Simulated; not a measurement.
# K2As2, r2SCAN with spin-orbit coupling: a self-consistent calculation at fixed positions

Program: an electronic-structure code (development build), plane waves with its own PAW datasets. The cell is a known structure type with other elements put in, then strained and with its atoms displaced. It was generated, and needn't be a real material.

## Input

Lengths are in Å, energies in eV and positions fractional. Keys for the starting density, mixing and convergence are left out.

```yaml
crystal:
  lattice:
    - [0.020411, 4.08843, 0.014272]
    - [4.0787, 0.020411, 0.007596]
    - [2.036556, 2.029997, -7.182797]
  atoms:
    - { symbol: K, position: [0.986934, 0.988591, 0.003018] }
    - { symbol: K, position: [0.72959, 0.263425, 0.501615] }
    - { symbol: As, position: [0.486339, 0.484682, 0.010215] }
    - { symbol: As, position: [0.241714, 0.762474, 0.495253] }
kpoints:
  mp_grid: { grid: [5, 5, 3], shift: [0.5, 0.5, 0.5] }
magnetization:
  noncollinear: true
  spin_orbit: true
scf:
  occupations: { method: fermi_dirac }
hamiltonian:
  pseudopotentials: { kind: paw_fr }
  xc: r2scan
basis:
  ecutwfc: 500
```

## Result

- Free energy: -12804.3685 eV per cell, -3201.0921 eV per atom (its zero depends on the PAW datasets)
- Energy extrapolated to zero smearing: -12804.2721 eV per cell
- Valence electrons: 48
- k-points at the start of the run: 38
- Spin: spinor wavefunctions, with every site's spin moment under 0.01 μB

Electrons near each atom are the smooth valence density's integral over a sphere (radii in Å: K 1.40, As 1.40). The spheres may overlap, only waves up to 11 Å⁻¹ are summed, and the values aren't ionic charges.

| Atom | Electrons |
|---|---|
| K 1 | 7.98 |
| K 2 | 7.98 |
| As 3 | 13.78 |
| As 4 | 13.78 |

Long-wave Fourier components of the smooth valence density, as the integral over the cell of the density times exp(-iG·r), in electrons:

| h k l | d, Å | Re | Im |
|---|---|---|---|
| 0 0 1 | 7.194 | -0.02 | -1.39 |
| 1 0 0 | 3.940 | -5.70 | -6.07 |
| 0 1 0 | 3.928 | -5.12 | 4.85 |
| 1 0 1 | 3.925 | -5.77 | 5.67 |
| 0 1 1 | 3.920 | -5.54 | -5.61 |
| 0 0 2 | 3.597 | 34.0 | -1.11 |
| 1 0 -1 | 3.122 | -4.43 | 4.06 |
| 0 1 -1 | 3.112 | -5.63 | -6.14 |
| 0 1 2 | 3.101 | -5.35 | 5.53 |
| 1 0 2 | 3.101 | -4.41 | -4.30 |
| 1 1 1 | 2.902 | -0.11 | 1.61 |
| 1 -1 0 | 2.873 | 0.19 | -2.32 |
| 1 1 0 | 2.698 | 27.4 | 2.32 |
| 1 1 2 | 2.684 | 27.4 | 1.43 |

A later search on this cell and these settings reached a lower state, so the state above isn't the ground state.
